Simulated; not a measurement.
# Cl2, a composed functional: a self-consistent calculation at fixed positions

Program: an electronic-structure code (development build), plane waves with its own PAW datasets. The system is an isolated atom, molecule or cluster in a periodic box.

## Input

Lengths are in Å, energies in eV and positions fractional. Keys for the starting density, mixing and convergence are left out.

```yaml
crystal:
  lattice:
    - [9.176672, 0.0, 0.0]
    - [0.0, 11.101403, 0.0]
    - [0.0, 0.0, 10.726013]
  atoms:
    - { symbol: Cl, position: [0.441827, 0.648818, 0.166415] }
    - { symbol: Cl, position: [0.354439, 0.450253, 0.161854] }
kpoints:
  mp_grid: { grid: [1, 1, 1], shift: [0.0, 0.0, 0.0] }
magnetization:
  spin_polarized: false
scf:
  occupations: { method: fermi_dirac }
  lower_state_search: "off"
hamiltonian:
  pseudopotentials: { kind: paw }
  xc: { exchange: { rpbe: 0.42, pbe: 0.58 }, correlation: vwn5 }
basis:
  ecutwfc: 420
```

## Result

- Free energy: -2198.5325 eV per cell, -1099.2663 eV per atom (its zero depends on the PAW datasets)
- Energy extrapolated to zero smearing: -2198.5304 eV per cell
- Valence electrons: 14
- k-points at the start of the run: 1
- Spin: not polarised

Electrons near each atom are the smooth valence density's integral over a sphere (radii in Å: Cl 1.28). The spheres may overlap, only waves up to 11 Å⁻¹ are summed, and the values aren't ionic charges.

| Atom | Electrons |
|---|---|
| Cl 1 | 5.92 |
| Cl 2 | 5.92 |

Long-wave Fourier components of the smooth valence density, as its integral over the cell times exp(-iG·r), in electrons:

| h k l | d, Å | Re | Im |
|---|---|---|---|
| 0 1 0 | 11.101 | -10.3 | 3.31 |
| 0 0 1 | 10.726 | 6.76 | -11.3 |
| 1 0 0 | 9.177 | -9.96 | -7.41 |
| 0 1 1 | 7.714 | -2.28 | 9.82 |
| 0 1 -1 | 7.714 | -7.73 | -6.78 |
| 1 1 0 | 7.073 | 7.30 | 2.49 |
| 1 -1 0 | 7.073 | 6.65 | 9.33 |
| 1 0 1 | 6.973 | -10.8 | 4.44 |
| 1 0 -1 | 6.973 | 1.18 | -11.7 |
| 1 1 1 | 5.905 | 5.45 | -4.62 |
| 1 1 -1 | 5.905 | 1.55 | 7.23 |
| 1 -1 1 | 5.905 | 10.8 | -0.87 |
| 1 -1 -1 | 5.905 | -4.30 | 9.83 |
| 0 2 0 | 5.551 | 2.99 | -2.15 |

This state isn't known to be the ground state.
